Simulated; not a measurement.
# SnMn3C, a composed functional: a self-consistent calculation at fixed positions

Program: an electronic-structure code (development build), plane waves with its own PAW datasets. The cell is a known structure type with other elements put in, at an estimated volume. It was generated, and needn't be a real material.

## Input

Lengths are in Å, energies in eV and positions fractional. Keys for the starting density, mixing and convergence are left out.

```yaml
crystal:
  lattice:
    - [4.092187, 0.0, 0.0]
    - [0.0, 4.092187, 0.0]
    - [0.0, 0.0, 4.092187]
  atoms:
    - { symbol: Sn, position: [0.0, 0.0, 0.0] }
    - { symbol: Mn, position: [0.0, 0.5, 0.5] }
    - { symbol: Mn, position: [0.5, 0.0, 0.5] }
    - { symbol: Mn, position: [0.5, 0.5, 0.0] }
    - { symbol: C, position: [0.5, 0.5, 0.5] }
kpoints:
  mp_grid: { grid: [3, 3, 3], shift: [0, 0, 0] }
magnetization:
  spin_polarized: false
scf:
  occupations: { method: fermi_dirac }
hamiltonian:
  pseudopotentials: { kind: paw }
  xc:
    exchange: pbe
    correlation: pbe
    exx: { coeff: 0.12, omega: 0.15 }
basis:
  ecutwfc: 420
```

## Result

The hybrid ran on the mesh above. Its free energy and density were then corrected to a 5×5×5 mesh, by adding the change that a PBE run showed between the two meshes.

- Free energy: -17967.9509 eV per cell, -3593.5902 eV per atom (its zero depends on the PAW datasets)
- Valence electrons: 63
- k-points at the start of the run: 4
- Spin: not polarised

Electrons near each atom are the smooth valence density's integral over a sphere (radii in Å: Sn 1.40, Mn 1.40, C 1.06). The spheres may overlap, only waves up to 11 Å⁻¹ are summed, and the values aren't ionic charges.

| Atom | Electrons |
|---|---|
| Sn 1 | 12.28 |
| Mn 2 | 14.70 |
| Mn 3 | 14.70 |
| Mn 4 | 14.70 |
| C 5 | 3.93 |

Long-wave Fourier components of the smooth valence density, as its integral over the cell times exp(-iG·r), in electrons:

| h k l | d, Å | Re | Im |
|---|---|---|---|
| 0 0 1 | 4.092 | -4.99 | 0.00 |
| 0 1 0 | 4.092 | -4.99 | 0.00 |
| 1 0 0 | 4.092 | -4.99 | 0.00 |
| 0 1 1 | 2.894 | -0.08 | 0.00 |
| 0 1 -1 | 2.894 | -0.08 | 0.00 |
| 1 0 1 | 2.894 | -0.08 | 0.00 |
| 1 0 -1 | 2.894 | -0.08 | 0.00 |
| 1 1 0 | 2.894 | -0.08 | 0.00 |
| 1 -1 0 | 2.894 | -0.08 | 0.00 |
| 1 1 1 | 2.363 | 30.8 | 0.00 |
| 1 1 -1 | 2.363 | 30.8 | 0.00 |
| 1 -1 1 | 2.363 | 30.8 | 0.00 |
| 1 -1 -1 | 2.363 | 30.8 | 0.00 |
| 0 0 2 | 2.046 | 29.6 | 0.00 |

This state isn't known to be the ground state.
